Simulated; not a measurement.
# NaBr, PBEsol: a self-consistent calculation at fixed positions

Program: an electronic-structure code (development build), plane waves with its own PAW datasets. The cell is a known structure type with other elements put in, then strained and with its atoms displaced. It was generated, and needn't be a real material. It carries a charge of +1 e.

## Input

Lengths are in Å, energies in eV and positions fractional. Keys for the starting density, mixing and convergence are left out.

```yaml
crystal:
  lattice:
    - [0.000666, 2.99324, 2.988336]
    - [3.009576, 0.001486, 2.987515]
    - [3.005573, 2.988415, 0.00549]
  atoms:
    - { symbol: Na, position: [0.990939, 0.896888, 0.063633], spin: 0.5 }
    - { symbol: Br, position: [0.475819, 0.532621, 0.565291], spin: 0.5 }
kpoints:
  mp_grid: { grid: [5, 5, 5], shift: [0.0, 0.0, 0.5] }
magnetization:
  spin_polarized: true
scf:
  occupations: { method: fermi_dirac, width: 0.0246 }
hamiltonian:
  pseudopotentials: { kind: paw }
  xc: pbesol
basis:
  ecutwfc: 420
total_charge: 1.0
```

## Result

- Free energy: -4216.0536 eV per cell, -2108.0268 eV per atom (its zero depends on the PAW datasets)
- Energy extrapolated to zero smearing: -4216.0502 eV per cell
- Valence electrons: 15
- k-points at the start of the run: 63
- Spin: collinear
- Total spin moment of the cell: about 1.0 μB

Electrons near each atom are the smooth valence density's integral over a sphere (radii in Å: Na 1.40, Br 1.40). The spheres may overlap, only waves up to 11 Å⁻¹ are summed, and the values aren't ionic charges. The spin moments are the program's own, from other spheres that don't overlap.

| Atom | Electrons | Spin moment, μB |
|---|---|---|
| Na 1 | 8.21 | 0.01 |
| Br 2 | 5.61 | 0.70 |

Long-wave Fourier components of the smooth valence density, as the integral over the cell of the density times exp(-iG·r), in electrons:

| h k l | d, Å | Re | Im |
|---|---|---|---|
| 1 1 1 | 3.460 | 3.61 | 3.67 |
| 1 0 0 | 3.459 | 3.62 | -0.12 |
| 0 1 0 | 3.458 | 2.21 | 4.96 |
| 0 0 1 | 3.452 | 3.31 | -1.36 |
| 0 1 1 | 3.007 | 8.67 | 0.06 |
| 1 0 1 | 2.990 | 8.90 | -2.93 |
| 1 1 0 | 2.985 | 7.74 | 4.15 |
| 1 -1 0 | 2.122 | 5.57 | -2.74 |
| 1 2 1 | 2.120 | 4.02 | 3.89 |
| 1 1 2 | 2.119 | 6.19 | -1.31 |
| 1 0 -1 | 2.117 | 5.80 | 2.96 |
| 2 1 1 | 2.115 | 6.14 | 1.66 |
| 0 1 -1 | 2.110 | 3.76 | 5.01 |
| 0 2 1 | 1.812 | 2.81 | 4.14 |

This state isn't known to be the ground state.
